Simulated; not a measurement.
# Si8Na8, r2SCAN: a self-consistent calculation at fixed positions

Program: an electronic-structure code (development build), plane waves with its own PAW datasets. The cell is a slab in vacuum. It was generated, and needn't be a real material.

## Input

Lengths are in Å, energies in eV and positions fractional. Keys for the starting density, mixing and convergence are left out.

```yaml
crystal:
  lattice:
    - [6.739159, 0.0, 0.0]
    - [-3.042366, -5.638387, 0.0]
    - [0.0, 0.0, 25.19812423]
  atoms:
    - { symbol: Si, position: [0.871495, 0.614611, 0.5233374] }
    - { symbol: Si, position: [0.515767, 0.452481, 0.47578727] }
    - { symbol: Si, position: [0.962904, 0.083186, 0.6626733] }
    - { symbol: Si, position: [0.421934, 0.788516, 0.3373267] }
    - { symbol: Si, position: [0.776623, 0.297647, 0.46785494] }
    - { symbol: Si, position: [0.584509, 0.198572, 0.54396199] }
    - { symbol: Si, position: [0.158496, 0.912685, 0.35064168] }
    - { symbol: Si, position: [0.22194, 0.431411, 0.6537297] }
    - { symbol: Na, position: [0.296463, 0.867114, 0.45807021] }
    - { symbol: Na, position: [0.106597, 0.252012, 0.54219116] }
    - { symbol: Na, position: [0.638017, 0.374377, 0.35837842] }
    - { symbol: Na, position: [0.735136, 0.389753, 0.65057483] }
    - { symbol: Na, position: [0.62251, 0.790262, 0.57852692] }
    - { symbol: Na, position: [0.805022, 0.867289, 0.42363334] }
    - { symbol: Na, position: [0.206725, 0.859075, 0.61548102] }
    - { symbol: Na, position: [0.178782, 0.363262, 0.39246359] }
kpoints:
  mp_grid: { grid: [3, 3, 1], shift: [0.5, 0.0, 0.0] }
magnetization:
  spin_polarized: false
scf:
  occupations: { method: fermi_dirac }
  lower_state_search: "off"
hamiltonian:
  pseudopotentials: { kind: paw }
  xc: r2scan
efield:
  axis: 3
  dipole_correction: true
basis:
  ecutwfc: 500
```

## Result

- Free energy: -17017.5846 eV per cell, -1063.5990 eV per atom (its zero depends on the PAW datasets)
- Energy extrapolated to zero smearing: -17017.5816 eV per cell
- Valence electrons: 104
- k-points at the start of the run: 5
- Spin: not polarised

Electrons near each atom are the smooth valence density's integral over a sphere (radii in Å: Si 1.40, Na 1.40). The spheres may overlap, only waves up to 11 Å⁻¹ are summed, and the values aren't ionic charges.

| Atom | Electrons |
|---|---|
| Si 1 | 3.41 |
| Si 2 | 3.34 |
| Si 3 | 3.25 |
| Si 4 | 3.02 |
| Si 5 | 3.57 |
| Si 6 | 3.40 |
| Si 7 | 3.08 |
| Si 8 | 3.25 |
| Na 9 | 8.28 |
| Na 10 | 8.27 |
| Na 11 | 8.19 |
| Na 12 | 8.20 |
| Na 13 | 8.30 |
| Na 14 | 8.31 |
| Na 15 | 8.27 |
| Na 16 | 8.29 |

Long-wave Fourier components of the smooth valence density, as the integral over the cell of the density times exp(-iG·r), in electrons:

| h k l | d, Å | Re | Im |
|---|---|---|---|
| 0 0 1 | 25.198 | -81.6 | 1.09 |
| 0 0 2 | 12.599 | 31.3 | -0.45 |
| 0 0 3 | 8.399 | 12.4 | -1.62 |
| 0 0 4 | 6.300 | -27.0 | 3.07 |
| 1 0 0 | 5.931 | 0.17 | 0.15 |
| 1 0 1 | 5.773 | -2.82 | 5.14 |
| 1 0 -1 | 5.773 | 2.09 | -4.32 |
| 0 1 0 | 5.638 | -1.02 | -1.77 |
| 1 -1 0 | 5.636 | 0.96 | -2.95 |
| 0 1 1 | 5.502 | -0.90 | 0.88 |
| 0 1 -1 | 5.502 | -1.20 | -1.04 |
| 1 -1 1 | 5.500 | -2.19 | -2.50 |
| 1 -1 -1 | 5.500 | -1.71 | 3.39 |
| 1 0 2 | 5.366 | 3.22 | -5.75 |

This state isn't known to be the ground state.
